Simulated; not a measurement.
# Dy4Na4S8Se, a composed functional: a self-consistent calculation at fixed positions

Program: an electronic-structure code (development build), plane waves with its own PAW datasets. The cell is a crystal's, with a point defect. It was generated, and needn't be a real material.

## Input

Lengths are in Å, energies in eV and positions fractional. Keys for the starting density, mixing and convergence are left out.

```yaml
crystal:
  lattice:
    - [6.008085, 3.365108, -0.081292]
    - [-4.117465, 6.924335, 0.012529]
    - [-0.046429, -2.322613, 6.907446]
  atoms:
    - { symbol: Dy, position: [0.250409, 0.372905, 0.499564] }
    - { symbol: Dy, position: [0.259476, 0.860617, 0.499754] }
    - { symbol: Dy, position: [0.754871, 0.125105, 0.480652] }
    - { symbol: Dy, position: [0.749214, 0.628742, 0.515633] }
    - { symbol: Na, position: [0.000723, 0.004686, 0.000117] }
    - { symbol: Na, position: [0.015502, 0.496484, 0.0091] }
    - { symbol: Na, position: [0.510351, 0.252701, 0.004998] }
    - { symbol: Na, position: [0.505029, 0.753246, 0.006105] }
    - { symbol: S, position: [0.129841, 0.175826, 0.721581] }
    - { symbol: S, position: [0.132674, 0.680078, 0.726865] }
    - { symbol: S, position: [0.612872, 0.43011, 0.729486] }
    - { symbol: S, position: [0.627479, 0.926695, 0.722828] }
    - { symbol: S, position: [0.389732, 0.062881, 0.266758] }
    - { symbol: S, position: [0.361636, 0.571957, 0.26991] }
    - { symbol: S, position: [0.866109, 0.322554, 0.267414] }
    - { symbol: S, position: [0.870253, 0.825081, 0.268397] }
    - { symbol: Se, position: [0.783404, 0.682826, 0.890683] }
kpoints:
  mp_grid: { grid: [3, 3, 3], shift: [0.5, 0.5, 0.5] }
magnetization:
  spin_polarized: false
scf:
  occupations: { method: fermi_dirac, width: 0.1003 }
  lower_state_search: "off"
hamiltonian:
  pseudopotentials: { kind: paw }
  xc: { exchange: { b88: 0.8, slater: 0.2 }, correlation: pbe }
total_charge: 1
basis:
  ecutwfc: 420
```

## Result

- Free energy: -60843.5175 eV per cell, -3579.0304 eV per atom (its zero depends on the PAW datasets)
- Energy extrapolated to zero smearing: -60842.0010 eV per cell
- Valence electrons: 179
- k-points at the start of the run: 14
- Spin: not polarised

Electrons near each atom are the smooth valence density's integral over a sphere (radii in Å: Dy 1.40, Na 1.40, S 1.32, Se 1.40). The spheres may overlap, only waves up to 11 Å⁻¹ are summed, and the values aren't ionic charges.

| Atom | Electrons |
|---|---|
| Dy 1 | 17.80 |
| Dy 2 | 17.82 |
| Dy 3 | 17.83 |
| Dy 4 | 17.92 |
| Na 5 | 8.24 |
| Na 6 | 8.39 |
| Na 7 | 8.23 |
| Na 8 | 8.53 |
| S 9 | 5.26 |
| S 10 | 5.29 |
| S 11 | 5.40 |
| S 12 | 5.29 |
| S 13 | 5.27 |
| S 14 | 5.31 |
| S 15 | 5.30 |
| S 16 | 5.29 |
| Se 17 | 15.26 |

Long-wave Fourier components of the smooth valence density, as its integral over the cell times exp(-iG·r), in electrons:

| h k l | d, Å | Re | Im |
|---|---|---|---|
| 0 1 0 | 7.736 | -6.50 | 14.8 |
| 0 0 1 | 6.896 | -32.5 | 7.47 |
| 1 0 0 | 6.764 | 1.60 | 14.0 |
| 0 1 -1 | 6.050 | 7.00 | 14.3 |
| 1 0 -1 | 5.353 | 10.3 | 8.93 |
| 1 -1 0 | 5.296 | 9.57 | -4.00 |
| 1 1 0 | 4.910 | -12.5 | -1.75 |
| 1 1 -1 | 4.762 | -14.7 | 8.23 |
| 0 1 1 | 4.557 | -13.8 | 2.28 |
| 1 0 1 | 4.433 | -4.41 | 11.9 |
| 1 -1 1 | 4.293 | 15.9 | 3.51 |
| 1 -1 -1 | 4.113 | 0.91 | -17.9 |
| 0 2 0 | 3.868 | -11.5 | -8.92 |
| 0 2 -1 | 3.862 | -8.81 | -0.92 |

This state isn't known to be the ground state.
